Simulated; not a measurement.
# Sb2Tm6Fe, a composed functional: a self-consistent calculation at fixed positions

Program: an electronic-structure code (development build), plane waves with its own PAW datasets. The cell matches entry 1531863 of the Crystallography Open Database, at 0.992 times its volume per atom.

## Input

Lengths are in Å, energies in eV and positions fractional. Keys for the starting density, mixing and convergence are left out.

```yaml
crystal:
  lattice:
    - [7.975627, 0.0, 0.0]
    - [-3.987813, 6.9071, 0.0]
    - [0.0, 0.0, 4.103005]
  atoms:
    - { symbol: Sb, position: [0.3333, 0.6667, 0.0] }
    - { symbol: Sb, position: [0.6667, 0.3333, 0.0] }
    - { symbol: Tm, position: [0.242, 0.0, 0.0] }
    - { symbol: Tm, position: [0.758, 0.758, 0.0] }
    - { symbol: Tm, position: [0.0, 0.242, 0.0] }
    - { symbol: Tm, position: [0.597, 0.0, 0.5] }
    - { symbol: Tm, position: [0.403, 0.403, 0.5] }
    - { symbol: Tm, position: [0.0, 0.597, 0.5] }
    - { symbol: Fe, position: [0.0, 0.0, 0.5] }
kpoints:
  mp_grid: { grid: [3, 3, 5], shift: [0.0, 0.0, 0.5] }
magnetization:
  spin_polarized: false
scf:
  occupations: { method: fermi_dirac }
  lower_state_search: "off"
hamiltonian:
  pseudopotentials: { kind: paw }
  xc: { exchange: pbe, correlation: pbe }
basis:
  ecutwfc: 420
```

## Result

- Free energy: -94922.1354 eV per cell, -10546.9039 eV per atom (its zero depends on the PAW datasets)
- Energy extrapolated to zero smearing: -94921.0434 eV per cell
- Valence electrons: 184
- k-points at the start of the run: 12
- Spin: not polarised

Electrons near each atom are the smooth valence density's integral over a sphere (radii in Å: Sb 1.40, Tm 1.40, Fe 1.40). The spheres may overlap, only waves up to 11 Å⁻¹ are summed, and the values aren't ionic charges.

| Atom | Electrons |
|---|---|
| Sb 1 | 13.38 |
| Sb 2 | 13.38 |
| Tm 3 | 20.95 |
| Tm 4 | 20.96 |
| Tm 5 | 20.95 |
| Tm 6 | 20.88 |
| Tm 7 | 20.88 |
| Tm 8 | 20.88 |
| Fe 9 | 15.58 |

Long-wave Fourier components of the smooth valence density, as its integral over the cell times exp(-iG·r), in electrons:

| h k l | d, Å | Re | Im |
|---|---|---|---|
| 0 1 0 | 6.907 | 11.3 | 0.00 |
| 1 0 0 | 6.907 | 11.3 | 0.00 |
| 1 -1 0 | 6.907 | 11.3 | 0.00 |
| 0 0 1 | 4.103 | 8.87 | 0.00 |
| 1 1 0 | 3.988 | -4.55 | 3.38 |
| 1 -2 0 | 3.988 | -4.55 | 3.38 |
| 2 -1 0 | 3.988 | -4.55 | -3.38 |
| 0 1 1 | 3.528 | 7.23 | 0.00 |
| 0 1 -1 | 3.528 | 7.23 | 0.00 |
| 1 0 1 | 3.528 | 7.23 | 0.00 |
| 1 0 -1 | 3.528 | 7.23 | 0.00 |
| 1 -1 1 | 3.528 | 7.22 | 0.00 |
| 1 -1 -1 | 3.528 | 7.22 | 0.00 |
| 0 2 0 | 3.454 | 14.3 | 0.00 |

This state isn't known to be the ground state.
